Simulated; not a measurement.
# Mo2As4, HSE06: a self-consistent calculation at fixed positions

Program: an electronic-structure code (development build), plane waves with its own PAW datasets. The cell matches entry 1528382 of the Crystallography Open Database, at 1.013 times its volume per atom.

## Input

Lengths are in Å, energies in eV and positions fractional. Keys for the starting density, mixing and convergence are left out.

```yaml
crystal:
  lattice:
    - [0.0, 3.314482, 0.0]
    - [4.553395, -1.657241, 0.0]
    - [-0.753864, 1.657241, -6.756853]
  atoms:
    - { symbol: Mo, position: [0.8452, 0.3922, 0.7018] }
    - { symbol: Mo, position: [0.1548, 0.6078, 0.2982] }
    - { symbol: As, position: [0.1665, 0.2568, 0.9688] }
    - { symbol: As, position: [0.8785, 0.7432, 0.0312] }
    - { symbol: As, position: [0.5933, 0.8021, 0.6067] }
    - { symbol: As, position: [0.3979, 0.1979, 0.3933] }
kpoints:
  mp_grid: { grid: [4, 2, 2], shift: [0, 0, 0] }
magnetization:
  spin_polarized: false
scf:
  occupations: { method: fermi_dirac }
hamiltonian:
  pseudopotentials: { kind: paw }
  xc: hse06
basis:
  ecutwfc: 420
```

## Result

The hybrid ran on the mesh above. Its free energy and density were then corrected to a 6×4×3 mesh, by adding the change that a PBE run showed between the two meshes.

- Free energy: -29346.6660 eV per cell, -4891.1110 eV per atom (its zero depends on the PAW datasets)
- Valence electrons: 88
- k-points at the start of the run: 12
- Spin: not polarised

Electrons near each atom are the smooth valence density's integral over a sphere (radii in Å: Mo 1.40, As 1.40). The spheres may overlap, only waves up to 11 Å⁻¹ are summed, and the values aren't ionic charges.

| Atom | Electrons |
|---|---|
| Mo 1 | 12.80 |
| Mo 2 | 12.80 |
| As 3 | 14.30 |
| As 4 | 14.30 |
| As 5 | 14.19 |
| As 6 | 14.19 |

Long-wave Fourier components of the smooth valence density, as the integral over the cell of the density times exp(-iG·r), in electrons:

| h k l | d, Å | Re | Im |
|---|---|---|---|
| 0 0 1 | 6.757 | -1.95 | 0.00 |
| 0 1 0 | 4.525 | -9.62 | 0.00 |
| 0 1 -1 | 3.969 | -4.82 | 0.00 |
| 0 1 1 | 3.581 | -0.28 | 0.00 |
| 0 0 2 | 3.378 | 10.5 | 0.00 |
| 1 0 0 | 3.059 | 4.71 | -2.22 |
| 1 -1 1 | 3.059 | 4.72 | -2.22 |
| 1 0 1 | 3.008 | 5.96 | -1.99 |
| 1 -1 0 | 3.008 | 5.97 | -1.99 |
| 0 1 -2 | 2.864 | -10.1 | 0.00 |
| 1 0 -1 | 2.607 | 34.4 | -0.65 |
| 1 -1 2 | 2.607 | 34.4 | -0.65 |
| 0 1 2 | 2.574 | 27.7 | 0.00 |
| 1 0 2 | 2.516 | 21.8 | -2.00 |

This state isn't known to be the ground state.
